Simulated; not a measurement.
# Ga6Ta2, r2SCAN: a self-consistent calculation at fixed positions

Program: an electronic-structure code (development build), plane waves with its own PAW datasets. The cell is strained, with displaced atoms. It was generated, and needn't be a real material.

## Input

Lengths are in Å, energies in eV and positions fractional. Keys for the starting density, mixing and convergence are left out.

```yaml
crystal:
  lattice:
    - [-1.959481, 5.862877, 4.611786]
    - [3.876787, -0.012847, -0.00154]
    - [1.933786, 1.900221, -4.553911]
  atoms:
    - { symbol: Ga, position: [0.248624, 0.492809, 0.267592] }
    - { symbol: Ga, position: [0.745896, 0.507649, 0.741158] }
    - { symbol: Ta, position: [0.998, 0.006054, 0.997707] }
    - { symbol: Ta, position: [0.492647, 0.995505, 0.508981] }
    - { symbol: Ga, position: [0.381424, 0.256345, 0.883307] }
    - { symbol: Ga, position: [0.877084, 0.252362, 0.379505] }
    - { symbol: Ga, position: [0.123543, 0.745522, 0.628896] }
    - { symbol: Ga, position: [0.627233, 0.770088, 0.120091] }
kpoints:
  mp_grid: { grid: [3, 5, 4], shift: [0.0, 0.0, 0.0] }
magnetization:
  spin_polarized: false
scf:
  occupations: { method: fermi_dirac }
  lower_state_search: "off"
hamiltonian:
  pseudopotentials: { kind: paw }
  xc: r2scan
basis:
  ecutwfc: 500
```

## Result

- Free energy: -42631.3265 eV per cell, -5328.9158 eV per atom (its zero depends on the PAW datasets)
- Energy extrapolated to zero smearing: -42631.2914 eV per cell
- Valence electrons: 104
- k-points at the start of the run: 31
- Spin: not polarised

Electrons near each atom are the smooth valence density's integral over a sphere (radii in Å: Ga 1.40, Ta 1.40). The spheres may overlap, only waves up to 11 Å⁻¹ are summed, and the values aren't ionic charges.

| Atom | Electrons |
|---|---|
| Ga 1 | 12.21 |
| Ga 2 | 12.21 |
| Ta 3 | 11.06 |
| Ta 4 | 11.11 |
| Ga 5 | 12.10 |
| Ga 6 | 12.09 |
| Ga 7 | 12.10 |
| Ga 8 | 12.09 |

Long-wave Fourier components of the smooth valence density, as its integral over the cell times exp(-iG·r), in electrons:

| h k l | d, Å | Re | Im |
|---|---|---|---|
| 1 0 0 | 7.183 | -0.23 | 0.04 |
| 0 0 1 | 4.757 | -1.20 | 0.99 |
| 1 0 -1 | 4.567 | -3.02 | 1.75 |
| 2 0 0 | 3.591 | -3.08 | 0.24 |
| 1 -1 -1 | 3.570 | -4.12 | -0.05 |
| 0 1 0 | 3.568 | -3.63 | -0.11 |
| 1 0 1 | 3.553 | -5.36 | 0.38 |
| 1 -1 0 | 3.412 | 0.10 | 1.12 |
| 0 1 1 | 3.395 | 0.98 | -1.01 |
| 2 0 -1 | 3.325 | 0.83 | -1.84 |
| 2 -1 -1 | 3.029 | 0.08 | -0.79 |
| 1 1 0 | 3.015 | -1.41 | 0.84 |
| 2 -1 0 | 2.752 | -5.64 | 1.06 |
| 1 1 1 | 2.734 | -5.55 | 2.30 |

This state isn't known to be the ground state.
